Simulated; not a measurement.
# Be5AuZn2Br4, PBE: a self-consistent calculation at fixed positions

Program: an electronic-structure code (development build), plane waves with its own PAW datasets. The cell is a stack of two films. It was generated, and needn't be a real material.

## Input

Lengths are in Å, energies in eV and positions fractional. Keys for the starting density, mixing and convergence are left out.

```yaml
crystal:
  lattice:
    - [4.166707, 0.020642, 0.036672]
    - [-0.031944, -6.438202, -0.025236]
    - [0.08033, 0.035722, 9.242692]
  atoms:
    - { symbol: Be, position: [0.831709, 0.718907, 0.17574] }
    - { symbol: Be, position: [0.599507, 0.462998, 0.076157] }
    - { symbol: Be, position: [0.351005, 0.746482, 0.179929] }
    - { symbol: Be, position: [0.076031, 0.981417, 0.062801] }
    - { symbol: Au, position: [0.604535, 0.10259, 0.171232] }
    - { symbol: Be, position: [0.057457, 0.339347, 0.181798] }
    - { symbol: Zn, position: [0.83951, 0.292832, 0.522952] }
    - { symbol: Zn, position: [0.316297, 0.108759, 0.883653] }
    - { symbol: Br, position: [0.340149, 0.140307, 0.367549] }
    - { symbol: Br, position: [0.792908, 0.942979, 0.718561] }
    - { symbol: Br, position: [0.844183, 0.631776, 0.359767] }
    - { symbol: Br, position: [0.342564, 0.469015, 0.711576] }
kpoints:
  mp_grid: { grid: [4, 3, 2], shift: [0.0, 0.5, 0.0] }
magnetization:
  spin_polarized: false
scf:
  occupations: { method: fermi_dirac }
  lower_state_search: "off"
hamiltonian:
  pseudopotentials: { kind: paw }
  xc: pbe
basis:
  ecutwfc: 420
```

## Result

- Free energy: -31379.3405 eV per cell, -2614.9450 eV per atom (its zero depends on the PAW datasets)
- Energy extrapolated to zero smearing: -31379.2750 eV per cell
- Valence electrons: 81
- k-points at the start of the run: 14
- Spin: not polarised

Electrons near each atom are the smooth valence density's integral over a sphere (radii in Å: Be 1.31, Au 1.40, Zn 1.40, Br 1.40). The spheres may overlap, only waves up to 11 Å⁻¹ are summed, and the values aren't ionic charges.

| Atom | Electrons |
|---|---|
| Be 1 | 2.85 |
| Be 2 | 1.63 |
| Be 3 | 1.87 |
| Be 4 | 2.05 |
| Au 5 | 18.33 |
| Be 6 | 1.66 |
| Zn 7 | 10.88 |
| Zn 8 | 11.06 |
| Br 9 | 6.61 |
| Br 10 | 5.99 |
| Br 11 | 6.33 |
| Br 12 | 5.98 |

Long-wave Fourier components of the smooth valence density, as its integral over the cell times exp(-iG·r), in electrons:

| h k l | d, Å | Re | Im |
|---|---|---|---|
| 0 0 1 | 9.241 | 0.15 | -9.81 |
| 0 1 0 | 6.438 | 17.5 | -25.0 |
| 0 1 -1 | 5.301 | 17.0 | 6.45 |
| 0 1 1 | 5.264 | 12.7 | -4.01 |
| 0 0 2 | 4.621 | -8.42 | -5.21 |
| 1 0 0 | 4.166 | -10.4 | 8.64 |
| 1 0 1 | 3.823 | -0.49 | -4.11 |
| 1 0 -1 | 3.773 | -23.6 | -15.9 |
| 0 1 -2 | 3.768 | -4.32 | -5.83 |
| 0 1 2 | 3.740 | -8.97 | -6.67 |
| 1 -1 0 | 3.513 | -11.7 | -7.66 |
| 1 1 0 | 3.482 | -10.8 | 6.67 |
| 1 -1 1 | 3.305 | -1.64 | 7.67 |
| 1 1 1 | 3.270 | -1.91 | 11.9 |

This state isn't known to be the ground state.
